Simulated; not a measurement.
# Zn2Pd2, a composed functional: a self-consistent calculation at fixed positions

Program: an electronic-structure code (development build), plane waves with its own PAW datasets. The cell is a known structure type with other elements put in, at an estimated volume. It was generated, and needn't be a real material.

## Input

Lengths are in Å, energies in eV and positions fractional. Keys for the starting density, mixing and convergence are left out.

```yaml
crystal:
  lattice:
    - [1.76343428, 3.05435749, 0.0]
    - [-1.76343428, 3.05435749, 0.0]
    - [0.0, 0.0, 5.64518063]
  atoms:
    - { symbol: Zn, position: [0.33333, 0.33334, 0.0] }
    - { symbol: Zn, position: [0.66666, 0.66667, 0.5] }
    - { symbol: Pd, position: [0.33333, 0.33334, 0.3778] }
    - { symbol: Pd, position: [0.66666, 0.66667, 0.8778] }
kpoints:
  mp_grid: { grid: [4, 4, 2], shift: [0, 0, 0] }
magnetization:
  spin_polarized: false
scf:
  occupations: { method: fermi_dirac, width: 0.0414 }
hamiltonian:
  pseudopotentials: { kind: paw }
  xc:
    exchange: pbe
    correlation: pbe
    exx: { coeff: 0.325, omega: 0.157 }
basis:
  ecutwfc: 420
```

## Result

The hybrid ran on the mesh above. Its free energy and density were then corrected to a 6×6×3 mesh, by adding the change that a PBE run showed between the two meshes.

- Free energy: -20585.7587 eV per cell, -5146.4397 eV per atom (its zero depends on the PAW datasets)
- Valence electrons: 60
- k-points at the start of the run: 8
- Spin: not polarised

Electrons near each atom are the smooth valence density's integral over a sphere (radii in Å: Zn 1.40, Pd 1.40). The spheres may overlap, only waves up to 11 Å⁻¹ are summed, and the values aren't ionic charges.

| Atom | Electrons |
|---|---|
| Zn 1 | 12.67 |
| Zn 2 | 12.67 |
| Pd 3 | 17.98 |
| Pd 4 | 17.98 |

Long-wave Fourier components of the smooth valence density, as its integral over the cell times exp(-iG·r), in electrons:

| h k l | d, Å | Re | Im |
|---|---|---|---|
| 0 1 0 | 3.054 | -20.4 | 0.00 |
| 1 0 0 | 3.054 | -20.4 | 0.00 |
| 1 1 0 | 3.054 | -20.4 | 0.00 |
| 0 0 2 | 2.823 | 17.1 | 22.2 |
| 0 1 1 | 2.686 | -12.8 | -0.47 |
| 0 1 -1 | 2.686 | 12.8 | -0.47 |
| 1 0 1 | 2.686 | -12.8 | -0.47 |
| 1 0 -1 | 2.686 | 12.8 | -0.47 |
| 1 1 1 | 2.686 | 12.8 | 0.47 |
| 1 1 -1 | 2.686 | -12.8 | 0.47 |
| 0 1 2 | 2.073 | -6.89 | -7.88 |
| 0 1 -2 | 2.073 | -6.89 | 7.88 |
| 1 0 2 | 2.073 | -6.89 | -7.88 |
| 1 0 -2 | 2.073 | -6.89 | 7.88 |

This state isn't known to be the ground state.
